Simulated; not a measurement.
# Zn2Ta2, a composed functional: a self-consistent calculation at fixed positions

Program: an electronic-structure code (development build), plane waves with its own PAW datasets. The cell is a known structure type with other elements put in, then strained and with its atoms displaced. It was generated, and needn't be a real material.

## Input

Lengths are in Å, energies in eV and positions fractional. Keys for the starting density, mixing and convergence are left out.

```yaml
crystal:
  lattice:
    - [4.194143, 0.007231, -0.011944]
    - [0.007231, 4.168902, -0.077924]
    - [-0.009856, -0.0643, 3.440478]
  atoms:
    - { symbol: Zn, position: [0.99842, 0.492366, 0.466395] }
    - { symbol: Zn, position: [0.50305, 0.00892, 0.492001] }
    - { symbol: Ta, position: [0.519191, 0.499592, 0.002268] }
    - { symbol: Ta, position: [0.012827, 0.975662, 0.988089] }
kpoints:
  mp_grid: { grid: [4, 4, 5], shift: [0.5, 0.0, 0.0] }
magnetization:
  spin_polarized: false
scf:
  occupations: { method: fermi_dirac, width: 0.1391 }
  lower_state_search: "off"
hamiltonian:
  pseudopotentials: { kind: paw }
  xc:
    exchange: { pbe: { weight: 1.0, kappa: 0.925, mu: 0.1791 } }
    correlation: { pbe: { weight: 1.0, beta: 0.0479 } }
basis:
  ecutwfc: 420
```

## Result

- Free energy: -26392.2174 eV per cell, -6598.0544 eV per atom (its zero depends on the PAW datasets)
- Energy extrapolated to zero smearing: -26392.1279 eV per cell
- Valence electrons: 50
- k-points at the start of the run: 40
- Spin: not polarised

Electrons near each atom are the smooth valence density's integral over a sphere (radii in Å: Zn 1.40, Ta 1.40). The spheres may overlap, only waves up to 11 Å⁻¹ are summed, and the values aren't ionic charges.

| Atom | Electrons |
|---|---|
| Zn 1 | 11.85 |
| Zn 2 | 11.83 |
| Ta 3 | 11.36 |
| Ta 4 | 11.36 |

Long-wave Fourier components of the smooth valence density, as its integral over the cell times exp(-iG·r), in electrons:

| h k l | d, Å | Re | Im |
|---|---|---|---|
| 1 0 0 | 4.194 | 0.04 | 0.65 |
| 0 1 0 | 4.167 | -0.11 | 0.34 |
| 0 0 1 | 3.439 | -2.63 | -1.91 |
| 1 1 0 | 2.961 | -3.93 | -0.15 |
| 1 -1 0 | 2.951 | -4.14 | -2.30 |
| 0 1 -1 | 2.702 | -0.08 | -0.07 |
| 1 0 -1 | 2.667 | 0.11 | 0.77 |
| 1 0 1 | 2.652 | 0.24 | -0.76 |
| 0 1 1 | 2.605 | -0.40 | 3.35 |
| 1 1 -1 | 2.278 | 22.7 | -2.42 |
| 1 -1 1 | 2.265 | 22.4 | 0.55 |
| 1 -1 -1 | 2.215 | 21.6 | -3.50 |
| 1 1 1 | 2.211 | 21.7 | 1.72 |
| 2 0 0 | 2.097 | 20.4 | -1.59 |

This state isn't known to be the ground state.
